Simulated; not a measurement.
# Ba2O6NH3, PBE: a self-consistent calculation at fixed positions

Program: an electronic-structure code (development build), plane waves with its own PAW datasets. The cell is strained, with displaced atoms. It was generated, and needn't be a real material.

## Input

Lengths are in Å, energies in eV and positions fractional. Keys for the starting density, mixing and convergence are left out.

```yaml
crystal:
  lattice:
    - [3.463252, 5.992207, -0.011638]
    - [-3.468382, 5.995169, -0.005504]
    - [-0.003377, -0.005449, 3.8087]
  atoms:
    - { symbol: Ba, position: [0.341889, 0.331638, 0.006502] }
    - { symbol: Ba, position: [0.668414, 0.674909, 0.008499] }
    - { symbol: O, position: [0.187549, 0.004814, 0.010951] }
    - { symbol: O, position: [0.004881, 0.820417, 0.97022] }
    - { symbol: O, position: [0.798016, 0.177386, 0.002478] }
    - { symbol: "N", position: [0.000695, 0.994112, 0.99835] }
    - { symbol: O, position: [0.439868, 0.561451, 0.527937] }
    - { symbol: O, position: [0.533718, 0.007477, 0.452484] }
    - { symbol: O, position: [0.982024, 0.474168, 0.504519] }
    - { symbol: H, position: [0.308944, 0.702836, 0.494] }
    - { symbol: H, position: [0.687571, 0.989599, 0.532482] }
    - { symbol: H, position: [0.017786, 0.310562, 0.507953] }
kpoints:
  mp_grid: { grid: [3, 3, 5], shift: [0.0, 0.0, 0.5] }
magnetization:
  spin_polarized: false
scf:
  occupations: { method: fermi_dirac }
  lower_state_search: "off"
hamiltonian:
  pseudopotentials: { kind: paw }
  xc: pbe
basis:
  ecutwfc: 420
```

## Result

- Free energy: -15738.3320 eV per cell, -1311.5277 eV per atom (its zero depends on the PAW datasets)
- Energy extrapolated to zero smearing: -15738.3320 eV per cell
- Valence electrons: 64
- k-points at the start of the run: 23
- Spin: not polarised

Electrons near each atom are the smooth valence density's integral over a sphere (radii in Å: Ba 1.40, O 0.95, N 1.02, H 0.66). The spheres may overlap, only waves up to 11 Å⁻¹ are summed, and the values aren't ionic charges.

| Atom | Electrons |
|---|---|
| Ba 1 | 7.39 |
| Ba 2 | 7.39 |
| O 3 | 5.81 |
| O 4 | 6.10 |
| O 5 | 5.80 |
| N 6 | 6.44 |
| O 7 | 5.83 |
| O 8 | 5.75 |
| O 9 | 5.76 |
| H 10 | 1.10 |
| H 11 | 0.88 |
| H 12 | 0.91 |

Long-wave Fourier components of the smooth valence density, as its integral over the cell times exp(-iG·r), in electrons:

| h k l | d, Å | Re | Im |
|---|---|---|---|
| 0 1 0 | 6.003 | 2.67 | 1.17 |
| 1 0 0 | 5.998 | 0.92 | -0.12 |
| 1 1 0 | 5.994 | 1.58 | 0.90 |
| 0 0 1 | 3.809 | 11.2 | -0.25 |
| 1 -1 0 | 3.466 | 5.21 | 0.41 |
| 1 2 0 | 3.463 | 7.73 | 1.96 |
| 2 1 0 | 3.461 | 5.68 | -2.41 |
| 1 0 -1 | 3.220 | 10.4 | -1.18 |
| 1 1 -1 | 3.219 | 12.4 | -1.43 |
| 0 1 1 | 3.216 | 11.2 | -2.82 |
| 0 1 -1 | 3.216 | 13.5 | 1.15 |
| 1 0 1 | 3.211 | 11.1 | 2.11 |
| 1 1 1 | 3.210 | 10.9 | 3.36 |
| 0 2 0 | 3.001 | 9.78 | -2.07 |

This state isn't known to be the ground state.
